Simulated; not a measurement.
# Gd6Ni4, a composed functional: a self-consistent calculation at fixed positions

Program: an electronic-structure code (development build), plane waves with its own PAW datasets. The cell matches entry 7234874 of the Crystallography Open Database, at 1.037 times its volume per atom.

## Input

Lengths are in Å, energies in eV and positions fractional. Keys for the starting density, mixing and convergence are left out.

```yaml
crystal:
  lattice:
    - [6.80450983, 1.88623341, 0.0]
    - [6.80450983, -1.88623341, 0.0]
    - [2.76323325, 0.0, -9.36450358]
  atoms:
    - { symbol: Gd, position: [0.36797, 0.36797, 0.99821] }
    - { symbol: Gd, position: [0.63203, 0.63203, 0.00179] }
    - { symbol: Gd, position: [0.35598, 0.35598, 0.37046] }
    - { symbol: Gd, position: [0.64402, 0.64402, 0.62954] }
    - { symbol: Gd, position: [0.9029, 0.9029, 0.6728] }
    - { symbol: Gd, position: [0.0971, 0.0971, 0.3272] }
    - { symbol: Ni, position: [0.0358, 0.0358, 0.8568] }
    - { symbol: Ni, position: [0.9642, 0.9642, 0.1432] }
    - { symbol: Ni, position: [0.2423, 0.2423, 0.7732] }
    - { symbol: Ni, position: [0.7577, 0.7577, 0.2268] }
kpoints:
  mp_grid: { grid: [5, 5, 2], shift: [0.5, 0.5, 0.5] }
magnetization:
  spin_polarized: false
scf:
  occupations: { method: fermi_dirac }
  lower_state_search: standard
hamiltonian:
  pseudopotentials: { kind: paw }
  xc: { exchange: r2scan, correlation: pbe }
basis:
  ecutwfc: 500
```

## Result

- Free energy: -79402.3870 eV per cell, -7940.2387 eV per atom (its zero depends on the PAW datasets)
- Energy extrapolated to zero smearing: -79402.0052 eV per cell
- Valence electrons: 180
- k-points at the start of the run: 25 (the crystal's symmetry wasn't imposed)
- Spin: not polarised

Electrons near each atom are the smooth valence density's integral over a sphere (radii in Å: Gd 1.40, Ni 1.38). The spheres may overlap, only waves up to 11 Å⁻¹ are summed, and the values aren't ionic charges.

| Atom | Electrons |
|---|---|
| Gd 1 | 15.86 |
| Gd 2 | 15.86 |
| Gd 3 | 15.85 |
| Gd 4 | 15.85 |
| Gd 5 | 15.85 |
| Gd 6 | 15.85 |
| Ni 7 | 17.58 |
| Ni 8 | 17.58 |
| Ni 9 | 17.57 |
| Ni 10 | 17.57 |

Long-wave Fourier components of the smooth valence density, as its integral over the cell times exp(-iG·r), in electrons:

| h k l | d, Å | Re | Im |
|---|---|---|---|
| 0 0 1 | 9.364 | 21.7 | 0.00 |
| 1 1 0 | 6.526 | -2.63 | 0.00 |
| 1 1 1 | 6.248 | 21.8 | 0.00 |
| 1 1 -1 | 4.760 | 0.76 | 0.00 |
| 0 0 2 | 4.682 | -27.4 | 0.00 |
| 1 1 2 | 4.447 | 24.7 | 0.00 |
| 0 1 0 | 3.624 | 18.8 | 0.00 |
| 1 0 0 | 3.624 | 18.8 | 0.00 |
| 0 1 1 | 3.473 | 11.8 | 0.00 |
| 1 0 1 | 3.473 | 11.8 | 0.00 |
| 2 2 1 | 3.394 | 6.18 | 0.00 |
| 1 1 -2 | 3.378 | 7.47 | 0.00 |
| 0 1 -1 | 3.294 | -5.77 | 0.00 |
| 1 0 -1 | 3.294 | -5.77 | 0.00 |

This state isn't known to be the ground state.
